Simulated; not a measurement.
# V2Cl2O2, r2SCANh: a self-consistent calculation at fixed positions

Program: an electronic-structure code (development build), plane waves with its own PAW datasets. The cell is strained, with displaced atoms. It was generated, and needn't be a real material.

## Input

Lengths are in Å, energies in eV and positions fractional. Keys for the starting density, mixing and convergence are left out.

```yaml
crystal:
  lattice:
    - [3.825939, -0.021475, 0.142872]
    - [-0.018748, 3.078949, 0.035413]
    - [0.298974, 0.084884, 7.877576]
  atoms:
    - { symbol: V, position: [0.982546, 0.501598, 0.103656], spin: 2.0 }
    - { symbol: V, position: [0.509057, 0.978201, 0.877673], spin: 2.0 }
    - { symbol: Cl, position: [0.021641, 0.019406, 0.329471], spin: 0.0 }
    - { symbol: Cl, position: [0.512387, 0.490291, 0.677775], spin: 0.0 }
    - { symbol: O, position: [0.981872, 0.986787, 0.963527], spin: 0.0 }
    - { symbol: O, position: [0.516184, 0.491408, 0.038689], spin: 0.0 }
kpoints:
  mp_grid: { grid: [3, 4, 1], shift: [0, 0, 0] }
magnetization:
  spin_polarized: true
scf:
  occupations: { method: methfessel_paxton, width: 0.0287 }
hamiltonian:
  pseudopotentials: { kind: paw }
  xc: r2scanh
basis:
  ecutwfc: 500
```

## Result

The hybrid ran on the mesh above. Its free energy and density were then corrected to a 5×6×3 mesh, by adding the change that an r2SCAN run showed between the two meshes.

- Free energy: -9143.9566 eV per cell, -1523.9928 eV per atom (its zero depends on the PAW datasets)
- Valence electrons: 52
- k-points at the start of the run: 7
- Spin: collinear
- Total spin moment of the cell: about 4.0 μB

Electrons near each atom are the smooth valence density's integral over a sphere (radii in Å: V 1.40, Cl 1.28, O 0.95). The spheres may overlap, only waves up to 11 Å⁻¹ are summed, and the values aren't ionic charges. The spin moments are the program's own, from other spheres that don't overlap.

| Atom | Electrons | Spin moment, μB |
|---|---|---|
| V 1 | 13.09 | 1.42 |
| V 2 | 12.92 | 1.52 |
| Cl 3 | 6.32 | 0.01 |
| Cl 4 | 6.43 | 0.02 |
| O 5 | 5.91 | 0.01 |
| O 6 | 5.88 | 0.03 |

Long-wave Fourier components of the smooth valence density, as its integral over the cell times exp(-iG·r), in electrons:

| h k l | d, Å | Re | Im |
|---|---|---|---|
| 0 0 1 | 7.859 | 23.4 | 1.05 |
| 0 0 2 | 3.930 | 6.55 | 0.54 |
| 1 0 0 | 3.817 | -0.11 | 2.39 |
| 1 0 1 | 3.540 | -0.10 | -14.8 |
| 1 0 -1 | 3.336 | 1.00 | 18.6 |
| 0 1 0 | 3.078 | -0.12 | 0.68 |
| 0 1 1 | 2.889 | -1.84 | 7.71 |
| 1 0 2 | 2.848 | 3.10 | -5.35 |
| 0 1 -1 | 2.844 | 0.22 | -5.21 |
| 1 0 -2 | 2.640 | 1.20 | 7.58 |
| 0 0 3 | 2.620 | 4.01 | -1.92 |
| 0 1 2 | 2.451 | -2.38 | 21.6 |
| 1 -1 0 | 2.412 | -1.39 | -0.31 |
| 0 1 -2 | 2.397 | -0.39 | -20.2 |

This state isn't known to be the ground state. A hybrid can settle in a wrong state on a partly filled d or f shell, so these values are doubtful.
